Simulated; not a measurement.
# Tl6S8Sn, PBE: a self-consistent calculation at fixed positions

Program: an electronic-structure code (development build), plane waves with its own PAW datasets. The cell is a known structure type with other elements put in, then strained and with its atoms displaced. It was generated, and needn't be a real material.

## Input

Lengths are in Å, energies in eV and positions fractional. Keys for the starting density, mixing and convergence are left out.

```yaml
crystal:
  lattice:
    - [7.029936, 0.051234, 0.035105]
    - [0.100307, 7.092495, 0.026348]
    - [0.084533, 0.075632, 6.866134]
  atoms:
    - { symbol: Tl, position: [0.229728, 0.561547, 0.402224] }
    - { symbol: Tl, position: [0.409004, 0.227486, 0.557784] }
    - { symbol: Tl, position: [0.566912, 0.404307, 0.227145] }
    - { symbol: Tl, position: [0.768465, 0.438413, 0.580567] }
    - { symbol: Tl, position: [0.591077, 0.767006, 0.436831] }
    - { symbol: Tl, position: [0.456836, 0.585438, 0.780869] }
    - { symbol: S, position: [0.734014, 0.12553, 0.382589] }
    - { symbol: S, position: [0.383822, 0.749061, 0.129214] }
    - { symbol: S, position: [0.128193, 0.381319, 0.747463] }
    - { symbol: S, position: [0.263046, 0.875378, 0.622838] }
    - { symbol: S, position: [0.615861, 0.254749, 0.865008] }
    - { symbol: S, position: [0.872565, 0.617392, 0.262063] }
    - { symbol: Sn, position: [0.991102, 0.00851, 0.992617] }
    - { symbol: S, position: [0.232178, 0.247334, 0.232714] }
    - { symbol: S, position: [0.7594, 0.763027, 0.752728] }
kpoints:
  mp_grid: { grid: [3, 3, 3], shift: [0.0, 0.5, 0.0] }
magnetization:
  spin_polarized: false
scf:
  occupations: { method: fermi_dirac }
  lower_state_search: "off"
hamiltonian:
  pseudopotentials: { kind: paw }
  xc: pbe
basis:
  ecutwfc: 420
```

## Result

- Free energy: -81896.7091 eV per cell, -5459.7806 eV per atom (its zero depends on the PAW datasets)
- Energy extrapolated to zero smearing: -81896.6030 eV per cell
- Valence electrons: 140
- k-points at the start of the run: 14
- Spin: not polarised

Electrons near each atom are the smooth valence density's integral over a sphere (radii in Å: Tl 1.40, S 1.32, Sn 1.40). The spheres may overlap, only waves up to 11 Å⁻¹ are summed, and the values aren't ionic charges.

| Atom | Electrons |
|---|---|
| Tl 1 | 11.50 |
| Tl 2 | 11.52 |
| Tl 3 | 11.54 |
| Tl 4 | 11.55 |
| Tl 5 | 11.56 |
| Tl 6 | 11.52 |
| S 7 | 5.33 |
| S 8 | 5.30 |
| S 9 | 5.23 |
| S 10 | 5.24 |
| S 11 | 5.32 |
| S 12 | 5.33 |
| Sn 13 | 11.86 |
| S 14 | 5.31 |
| S 15 | 5.36 |

Long-wave Fourier components of the smooth valence density, as its integral over the cell times exp(-iG·r), in electrons:

| h k l | d, Å | Re | Im |
|---|---|---|---|
| 0 1 0 | 7.091 | -25.0 | -1.29 |
| 1 0 0 | 7.028 | -25.8 | 2.24 |
| 0 0 1 | 6.865 | -24.3 | -0.61 |
| 1 1 0 | 5.045 | 16.9 | -0.99 |
| 0 1 1 | 4.968 | 17.1 | 1.00 |
| 1 0 1 | 4.953 | 16.5 | -0.70 |
| 1 -1 0 | 4.939 | 17.9 | 0.06 |
| 0 1 -1 | 4.897 | 16.8 | -1.95 |
| 1 0 -1 | 4.870 | 17.6 | -0.53 |
| 1 1 1 | 4.110 | 25.6 | 0.45 |
| 1 1 -1 | 4.022 | 12.7 | -0.17 |
| 1 -1 1 | 4.013 | 13.6 | 4.36 |
| 1 -1 -1 | 4.006 | 12.5 | 0.13 |
| 0 2 0 | 3.545 | -0.95 | -0.48 |

This state isn't known to be the ground state.
